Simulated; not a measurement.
# Te10Hf2, PBE: a self-consistent calculation at fixed positions

Program: an electronic-structure code (development build), plane waves with its own PAW datasets. The cell is strained, with displaced atoms. It was generated, and needn't be a real material.

## Input

Lengths are in Å, energies in eV and positions fractional. Keys for the starting density, mixing and convergence are left out.

```yaml
crystal:
  lattice:
    - [3.830945, 0.013578, -0.002537]
    - [1.890717, -7.030579, 0.01055]
    - [0.008764, 0.022394, -13.558195]
  atoms:
    - { symbol: Te, position: [0.643674, 0.67026, 0.748404] }
    - { symbol: Te, position: [0.322777, 0.327695, 0.25378] }
    - { symbol: Te, position: [0.201239, 0.573158, 0.564967] }
    - { symbol: Te, position: [0.799081, 0.42366, 0.06262] }
    - { symbol: Te, position: [0.788166, 0.412055, 0.436238] }
    - { symbol: Te, position: [0.205796, 0.583276, 0.936574] }
    - { symbol: Hf, position: [0.307859, 0.377933, 0.75056] }
    - { symbol: Hf, position: [0.686766, 0.631038, 0.252535] }
    - { symbol: Te, position: [0.930618, 0.140152, 0.847144] }
    - { symbol: Te, position: [0.055027, 0.86232, 0.349786] }
    - { symbol: Te, position: [0.063645, 0.865281, 0.152025] }
    - { symbol: Te, position: [0.917589, 0.144733, 0.650761] }
kpoints:
  mp_grid: { grid: [5, 3, 2], shift: [0.0, 0.5, 0.0] }
magnetization:
  spin_polarized: false
scf:
  occupations: { method: fermi_dirac }
  lower_state_search: "off"
hamiltonian:
  pseudopotentials: { kind: paw }
  xc: pbe
basis:
  ecutwfc: 420
```

## Result

- Free energy: -101246.4993 eV per cell, -8437.2083 eV per atom (its zero depends on the PAW datasets)
- Energy extrapolated to zero smearing: -101246.4715 eV per cell
- Valence electrons: 212
- k-points at the start of the run: 16
- Spin: not polarised

Electrons near each atom are the smooth valence density's integral over a sphere (radii in Å: Te 1.40, Hf 1.40). The spheres may overlap, only waves up to 11 Å⁻¹ are summed, and the values aren't ionic charges.

| Atom | Electrons |
|---|---|
| Te 1 | 14.21 |
| Te 2 | 14.18 |
| Te 3 | 14.13 |
| Te 4 | 14.11 |
| Te 5 | 14.12 |
| Te 6 | 14.12 |
| Hf 7 | 24.16 |
| Hf 8 | 24.11 |
| Te 9 | 14.20 |
| Te 10 | 14.21 |
| Te 11 | 14.19 |
| Te 12 | 14.21 |

Long-wave Fourier components of the smooth valence density, as its integral over the cell times exp(-iG·r), in electrons:

| h k l | d, Å | Re | Im |
|---|---|---|---|
| 0 0 1 | 13.558 | -1.05 | 0.27 |
| 0 1 0 | 7.037 | -60.1 | -0.48 |
| 0 0 2 | 6.779 | -54.8 | 1.23 |
| 0 1 -1 | 6.255 | -32.7 | 3.42 |
| 0 1 1 | 6.237 | 33.5 | -0.59 |
| 0 1 -2 | 4.890 | 1.09 | -0.88 |
| 0 1 2 | 4.874 | 1.18 | -0.90 |
| 0 0 3 | 4.519 | 2.35 | -0.20 |
| 0 1 -3 | 3.808 | 16.9 | 0.68 |
| 0 1 3 | 3.797 | -21.0 | 1.09 |
| 1 0 0 | 3.703 | 25.9 | 0.68 |
| 1 1 0 | 3.690 | 22.5 | 0.50 |
| 1 0 1 | 3.574 | 19.9 | -3.10 |
| 1 0 -1 | 3.570 | -18.7 | 0.61 |

This state isn't known to be the ground state.
